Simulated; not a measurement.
# Cd2O8BaTa2, PBE: a self-consistent calculation at fixed positions

Program: an electronic-structure code (development build), plane waves with its own PAW datasets. The cell is a slab in vacuum. It was generated, and needn't be a real material.

## Input

Lengths are in Å, energies in eV and positions fractional. Keys for the starting density, mixing and convergence are left out.

```yaml
crystal:
  lattice:
    - [5.311845, 0.0, 0.0]
    - [-2.670459, -8.075229, 0.0]
    - [0.0, 0.0, 13.476062]
  atoms:
    - { symbol: Cd, position: [0.630202, 0.214625, 0.168148] }
    - { symbol: Cd, position: [0.860791, 0.654835, 0.21701] }
    - { symbol: O, position: [0.541478, 0.004723, 0.138389] }
    - { symbol: O, position: [0.973975, 0.867854, 0.242059] }
    - { symbol: Ba, position: [0.03998, 0.998481, 0.020693] }
    - { symbol: O, position: [0.155212, 0.590782, 0.210521] }
    - { symbol: O, position: [0.638109, 0.54608, 0.322673] }
    - { symbol: O, position: [0.686635, 0.632034, 0.094156] }
    - { symbol: O, position: [0.355912, 0.287219, 0.167963] }
    - { symbol: O, position: [0.871002, 0.318479, 0.064808] }
    - { symbol: O, position: [0.814495, 0.24897, 0.286265] }
    - { symbol: Ta, position: [0.256846, 0.478095, 0.084154] }
    - { symbol: Ta, position: [0.231165, 0.390654, 0.300151] }
kpoints:
  mp_grid: { grid: [4, 3, 1], shift: [0.0, 0.5, 0.0] }
magnetization:
  spin_polarized: false
scf:
  occupations: { method: fermi_dirac }
  lower_state_search: "off"
hamiltonian:
  pseudopotentials: { kind: paw }
  xc: pbe
basis:
  ecutwfc: 420
```

## Result

- Free energy: -46844.6566 eV per cell, -3603.4351 eV per atom (its zero depends on the PAW datasets)
- Energy extrapolated to zero smearing: -46844.4873 eV per cell
- Valence electrons: 124
- k-points at the start of the run: 7
- Spin: not polarised

Electrons near each atom are the smooth valence density's integral over a sphere (radii in Å: Cd 1.40, O 0.95, Ba 1.40, Ta 1.40). The spheres may overlap, only waves up to 11 Å⁻¹ are summed, and the values aren't ionic charges.

| Atom | Electrons |
|---|---|
| Cd 1 | 20.69 |
| Cd 2 | 20.41 |
| O 3 | 5.63 |
| O 4 | 5.56 |
| Ba 5 | 7.25 |
| O 6 | 5.73 |
| O 7 | 5.60 |
| O 8 | 5.61 |
| O 9 | 5.80 |
| O 10 | 5.64 |
| O 11 | 5.63 |
| Ta 12 | 10.98 |
| Ta 13 | 10.85 |

Long-wave Fourier components of the smooth valence density, as its integral over the cell times exp(-iG·r), in electrons:

| h k l | d, Å | Re | Im |
|---|---|---|---|
| 0 0 1 | 13.476 | 44.5 | -93.9 |
| 0 1 0 | 8.075 | -26.7 | -14.9 |
| 0 1 1 | 6.927 | -9.88 | 16.9 |
| 0 1 -1 | 6.927 | 9.15 | -31.8 |
| 0 0 2 | 6.738 | -39.4 | -44.5 |
| 0 1 2 | 5.174 | 6.90 | -0.49 |
| 0 1 -2 | 5.174 | 22.4 | -3.00 |
| 1 -1 0 | 5.049 | 1.33 | -12.0 |
| 1 0 0 | 5.043 | 5.98 | 17.1 |
| 1 -1 1 | 4.728 | -18.0 | -0.40 |
| 1 -1 -1 | 4.728 | 10.3 | -4.30 |
| 1 0 1 | 4.723 | 16.8 | 1.86 |
| 1 0 -1 | 4.723 | -16.0 | 7.16 |
| 0 0 3 | 4.492 | -18.2 | 9.16 |

This state isn't known to be the ground state.
